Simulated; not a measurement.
# Fe2Ti2O6, PBE: a self-consistent calculation at fixed positions

Program: an electronic-structure code (development build), plane waves with its own PAW datasets. The cell is a slab in vacuum. It was generated, and needn't be a real material.

## Input

Lengths are in Å, energies in eV and positions fractional. Keys for the starting density, mixing and convergence are left out.

```yaml
crystal:
  lattice:
    - [5.163814, 0.0, 0.0]
    - [-0.027613, 5.621817, 0.0]
    - [0.0, 0.0, 19.42514856]
  atoms:
    - { symbol: Fe, position: [0.994956, 0.227807, 0.54544463] }
    - { symbol: Fe, position: [0.488942, 0.184923, 0.45790644] }
    - { symbol: Ti, position: [0.003913, 0.678165, 0.46106293] }
    - { symbol: Ti, position: [0.501789, 0.73219, 0.5410632] }
    - { symbol: O, position: [0.312706, 0.478053, 0.50278744] }
    - { symbol: O, position: [0.829382, 0.587315, 0.55636515] }
    - { symbol: O, position: [0.868322, 0.338313, 0.43757709] }
    - { symbol: O, position: [0.190935, 0.926869, 0.49978061] }
    - { symbol: O, position: [0.677577, 0.81775, 0.44477866] }
    - { symbol: O, position: [0.624806, 0.083252, 0.56242291] }
kpoints:
  mp_grid: { grid: [4, 3, 1], shift: [0.0, 0.0, 0.0] }
magnetization:
  spin_polarized: false
scf:
  occupations: { method: fermi_dirac }
  lower_state_search: "off"
hamiltonian:
  pseudopotentials: { kind: paw }
  xc: pbe
efield:
  axis: 3
  dipole_correction: true
basis:
  ecutwfc: 420
```

## Result

- Free energy: -17362.6004 eV per cell, -1736.2600 eV per atom (its zero depends on the PAW datasets)
- Energy extrapolated to zero smearing: -17362.3626 eV per cell
- Valence electrons: 92
- k-points at the start of the run: 7
- Spin: not polarised

Electrons near each atom are the smooth valence density's integral over a sphere (radii in Å: Fe 1.40, Ti 1.40, O 0.95). The spheres may overlap, only waves up to 11 Å⁻¹ are summed, and the values aren't ionic charges.

| Atom | Electrons |
|---|---|
| Fe 1 | 15.16 |
| Fe 2 | 15.17 |
| Ti 3 | 11.53 |
| Ti 4 | 11.42 |
| O 5 | 5.68 |
| O 6 | 5.61 |
| O 7 | 5.48 |
| O 8 | 5.69 |
| O 9 | 5.60 |
| O 10 | 5.50 |

Long-wave Fourier components of the smooth valence density, as its integral over the cell times exp(-iG·r), in electrons:

| h k l | d, Å | Re | Im |
|---|---|---|---|
| 0 0 1 | 19.425 | -87.5 | 0.60 |
| 0 0 2 | 9.713 | 74.9 | -1.06 |
| 0 0 3 | 6.475 | -56.5 | 1.27 |
| 0 1 0 | 5.622 | 1.14 | -6.34 |
| 0 1 1 | 5.400 | -0.85 | 6.09 |
| 0 1 -1 | 5.400 | -1.23 | 5.50 |
| 1 0 0 | 5.164 | -0.04 | 7.31 |
| 1 0 1 | 4.990 | -0.20 | -4.41 |
| 1 0 -1 | 4.990 | 0.39 | -7.59 |
| 0 1 2 | 4.865 | 0.41 | -4.66 |
| 0 1 -2 | 4.865 | 1.13 | -3.84 |
| 0 0 4 | 4.856 | 35.5 | -1.18 |
| 1 0 2 | 4.559 | 0.29 | -0.78 |
| 1 0 -2 | 4.559 | -0.79 | 5.51 |

This state isn't known to be the ground state.
